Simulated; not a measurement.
# Ho4In2Ge4, r2SCAN: a self-consistent calculation at fixed positions

Program: an electronic-structure code (development build), plane waves with its own PAW datasets. The cell is a known structure type with other elements put in, at an estimated volume. It was generated, and needn't be a real material.

## Input

Lengths are in Å, energies in eV and positions fractional. Keys for the starting density, mixing and convergence are left out.

```yaml
crystal:
  lattice:
    - [7.191909, 0.0, 0.0]
    - [0.0, 7.191909, 0.0]
    - [0.0, 0.0, 4.144603]
  atoms:
    - { symbol: Ho, position: [0.17858, 0.67858, 0.5] }
    - { symbol: Ho, position: [0.32142, 0.17858, 0.5] }
    - { symbol: Ho, position: [0.82142, 0.32142, 0.5] }
    - { symbol: Ho, position: [0.67858, 0.82142, 0.5] }
    - { symbol: In, position: [0.0, 0.0, 0.0] }
    - { symbol: In, position: [0.5, 0.5, 0.0] }
    - { symbol: Ge, position: [0.37909, 0.87909, 0.0] }
    - { symbol: Ge, position: [0.12091, 0.37909, 0.0] }
    - { symbol: Ge, position: [0.62091, 0.12091, 0.0] }
    - { symbol: Ge, position: [0.87909, 0.62091, 0.0] }
kpoints:
  mp_grid: { grid: [3, 3, 4], shift: [0.5, 0.5, 0.0] }
magnetization:
  spin_polarized: false
scf:
  occupations: { method: fermi_dirac }
hamiltonian:
  pseudopotentials: { kind: paw }
  xc: r2scan
basis:
  ecutwfc: 500
```

## Result

- Free energy: -73754.6541 eV per cell, -7375.4654 eV per atom (its zero depends on the PAW datasets)
- Energy extrapolated to zero smearing: -73753.9122 eV per cell
- Valence electrons: 166
- k-points at the start of the run: 19 (the crystal's symmetry wasn't imposed)
- Spin: not polarised

Electrons near each atom are the smooth valence density's integral over a sphere (radii in Å: Ho 1.40, In 1.40, Ge 1.40). The spheres may overlap, only waves up to 11 Å⁻¹ are summed, and the values aren't ionic charges.

| Atom | Electrons |
|---|---|
| Ho 1 | 18.98 |
| Ho 2 | 18.98 |
| Ho 3 | 18.98 |
| Ho 4 | 18.98 |
| In 5 | 11.45 |
| In 6 | 11.45 |
| Ge 7 | 13.21 |
| Ge 8 | 13.21 |
| Ge 9 | 13.21 |
| Ge 10 | 13.21 |

Long-wave Fourier components of the smooth valence density, as its integral over the cell times exp(-iG·r), in electrons:

| h k l | d, Å | Re | Im |
|---|---|---|---|
| 1 1 0 | 5.085 | -17.7 | 0.00 |
| 1 -1 0 | 5.085 | -17.7 | 0.00 |
| 0 0 1 | 4.145 | -0.68 | 0.00 |
| 0 2 0 | 3.596 | -18.1 | 0.00 |
| 2 0 0 | 3.596 | -18.1 | 0.00 |
| 1 2 0 | 3.216 | -11.9 | 0.00 |
| 1 -2 0 | 3.216 | 11.9 | 0.00 |
| 2 1 0 | 3.216 | 11.9 | 0.00 |
| 2 -1 0 | 3.216 | -11.9 | 0.00 |
| 1 1 1 | 3.213 | 5.47 | 0.00 |
| 1 1 -1 | 3.213 | 5.47 | 0.00 |
| 1 -1 1 | 3.213 | 5.47 | 0.00 |
| 1 -1 -1 | 3.213 | 5.47 | 0.00 |
| 0 2 1 | 2.716 | 47.0 | 0.00 |

This state isn't known to be the ground state.
